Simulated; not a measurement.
# Lu2Si2Al, PBE: a self-consistent calculation at fixed positions

Program: an electronic-structure code (development build), plane waves with its own PAW datasets. The cell is strained, with displaced atoms. It was generated, and needn't be a real material.

## Input

Lengths are in Å, energies in eV and positions fractional. Keys for the starting density, mixing and convergence are left out.

```yaml
crystal:
  lattice:
    - [0.063226, 0.021735, 4.128581]
    - [4.328165, -2.989969, 2.115409]
    - [4.162679, 2.83797, -1.982415]
  atoms:
    - { symbol: Lu, position: [0.462733, 0.742449, 0.6502] }
    - { symbol: Lu, position: [0.574148, 0.323516, 0.320134] }
    - { symbol: Si, position: [0.736514, 0.694684, 0.260936] }
    - { symbol: Si, position: [0.18257, 0.284397, 0.712506] }
    - { symbol: Al, position: [0.944853, 0.082167, 0.895833] }
kpoints:
  mp_grid: { grid: [5, 4, 4], shift: [0.0, 0.5, 0.5] }
magnetization:
  spin_polarized: false
scf:
  occupations: { method: fermi_dirac }
  lower_state_search: "off"
hamiltonian:
  pseudopotentials: { kind: paw }
  xc: pbe
basis:
  ecutwfc: 420
```

## Result

- Free energy: -31274.4383 eV per cell, -6254.8877 eV per atom (its zero depends on the PAW datasets)
- Energy extrapolated to zero smearing: -31274.3950 eV per cell
- Valence electrons: 61
- k-points at the start of the run: 40
- Spin: not polarised

Electrons near each atom are the smooth valence density's integral over a sphere (radii in Å: Lu 1.40, Si 1.40, Al 1.40). The spheres may overlap, only waves up to 11 Å⁻¹ are summed, and the values aren't ionic charges.

| Atom | Electrons |
|---|---|
| Lu 1 | 22.91 |
| Lu 2 | 23.12 |
| Si 3 | 3.46 |
| Si 4 | 3.72 |
| Al 5 | 2.36 |

Long-wave Fourier components of the smooth valence density, as its integral over the cell times exp(-iG·r), in electrons:

| h k l | d, Å | Re | Im |
|---|---|---|---|
| 0 1 0 | 4.896 | -10.5 | 1.26 |
| 0 0 1 | 4.736 | -20.8 | -1.10 |
| 0 1 1 | 4.242 | -22.7 | 4.15 |
| 1 1 0 | 3.758 | 18.4 | -8.38 |
| 1 0 -1 | 3.666 | 4.31 | -2.49 |
| 1 0 0 | 3.390 | -33.0 | 4.48 |
| 1 1 -1 | 3.354 | -32.1 | 14.3 |
| 0 1 -1 | 2.923 | 29.2 | -10.1 |
| 1 2 0 | 2.692 | 18.7 | -10.4 |
| 1 1 1 | 2.655 | 13.1 | -2.83 |
| 1 -1 -1 | 2.642 | 29.3 | 0.04 |
| 0 2 1 | 2.582 | 25.2 | -8.75 |
| 1 0 -2 | 2.574 | 22.5 | -7.00 |
| 0 1 2 | 2.511 | 29.5 | -0.51 |

This state isn't known to be the ground state.
